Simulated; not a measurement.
# Ti5Co2Sr5, r2SCAN: a self-consistent calculation at fixed positions

Program: an electronic-structure code (development build), plane waves with its own PAW datasets. The cell is a known structure type with other elements put in, at an estimated volume. It was generated, and needn't be a real material.

## Input

Lengths are in Å, energies in eV and positions fractional. Keys for the starting density, mixing and convergence are left out.

```yaml
crystal:
  lattice:
    - [0.0, 0.0, 6.494999]
    - [4.775734, -4.775734, 3.247499]
    - [4.775734, 4.775734, -3.247499]
  atoms:
    - { symbol: Ti, position: [0.0, 0.3101, 0.3101] }
    - { symbol: Ti, position: [0.3101, 0.6899, 0.3101] }
    - { symbol: Ti, position: [0.0, 0.6899, 0.6899] }
    - { symbol: Ti, position: [0.6899, 0.3101, 0.6899] }
    - { symbol: Co, position: [0.733, 0.5, 0.5] }
    - { symbol: Co, position: [0.233, 0.5, 0.5] }
    - { symbol: Ti, position: [0.506, 0.0, 0.0] }
    - { symbol: Sr, position: [0.971, 0.0, 0.0] }
    - { symbol: Sr, position: [0.5203, 0.0, 0.4166] }
    - { symbol: Sr, position: [0.5203, 0.5834, 0.0] }
    - { symbol: Sr, position: [0.1037, 0.0, 0.5834] }
    - { symbol: Sr, position: [0.1037, 0.4166, 0.0] }
kpoints:
  mp_grid: { grid: [4, 3, 3], shift: [0.0, 0.5, 0.5] }
magnetization:
  spin_polarized: false
scf:
  occupations: { method: fermi_dirac, width: 0.0169 }
  lower_state_search: "off"
hamiltonian:
  pseudopotentials: { kind: paw }
  xc: r2scan
basis:
  ecutwfc: 500
```

## Result

- Free energy: -40544.9631 eV per cell, -3378.7469 eV per atom (its zero depends on the PAW datasets)
- Energy extrapolated to zero smearing: -40544.9531 eV per cell
- Valence electrons: 144
- k-points at the start of the run: 14
- Spin: not polarised

Electrons near each atom are the smooth valence density's integral over a sphere (radii in Å: Ti 1.40, Co 1.39, Sr 1.40). The spheres may overlap, only waves up to 11 Å⁻¹ are summed, and the values aren't ionic charges.

| Atom | Electrons |
|---|---|
| Ti 1 | 10.88 |
| Ti 2 | 10.88 |
| Ti 3 | 10.88 |
| Ti 4 | 10.88 |
| Co 5 | 16.73 |
| Co 6 | 16.73 |
| Ti 7 | 10.61 |
| Sr 8 | 8.30 |
| Sr 9 | 8.24 |
| Sr 10 | 8.24 |
| Sr 11 | 8.24 |
| Sr 12 | 8.24 |

Long-wave Fourier components of the smooth valence density, as its integral over the cell times exp(-iG·r), in electrons:

| h k l | d, Å | Re | Im |
|---|---|---|---|
| 0 0 1 | 6.754 | -26.6 | 0.00 |
| 0 1 0 | 6.754 | -26.6 | 0.00 |
| 1 0 -1 | 5.371 | 7.12 | -5.52 |
| 1 1 0 | 5.371 | 7.12 | -5.52 |
| 1 1 -1 | 5.371 | 7.12 | -5.52 |
| 1 0 0 | 5.371 | 7.12 | -5.52 |
| 0 1 1 | 4.776 | 27.7 | 0.00 |
| 0 1 -1 | 4.776 | 27.7 | 0.00 |
| 1 1 1 | 3.569 | -18.8 | 5.85 |
| 1 0 1 | 3.569 | -18.8 | 5.84 |
| 1 0 -2 | 3.569 | -18.8 | 5.85 |
| 1 1 -2 | 3.569 | -18.8 | 5.85 |
| 1 -1 -1 | 3.569 | -18.8 | 5.85 |
| 1 2 0 | 3.569 | -18.8 | 5.85 |

This state isn't known to be the ground state.
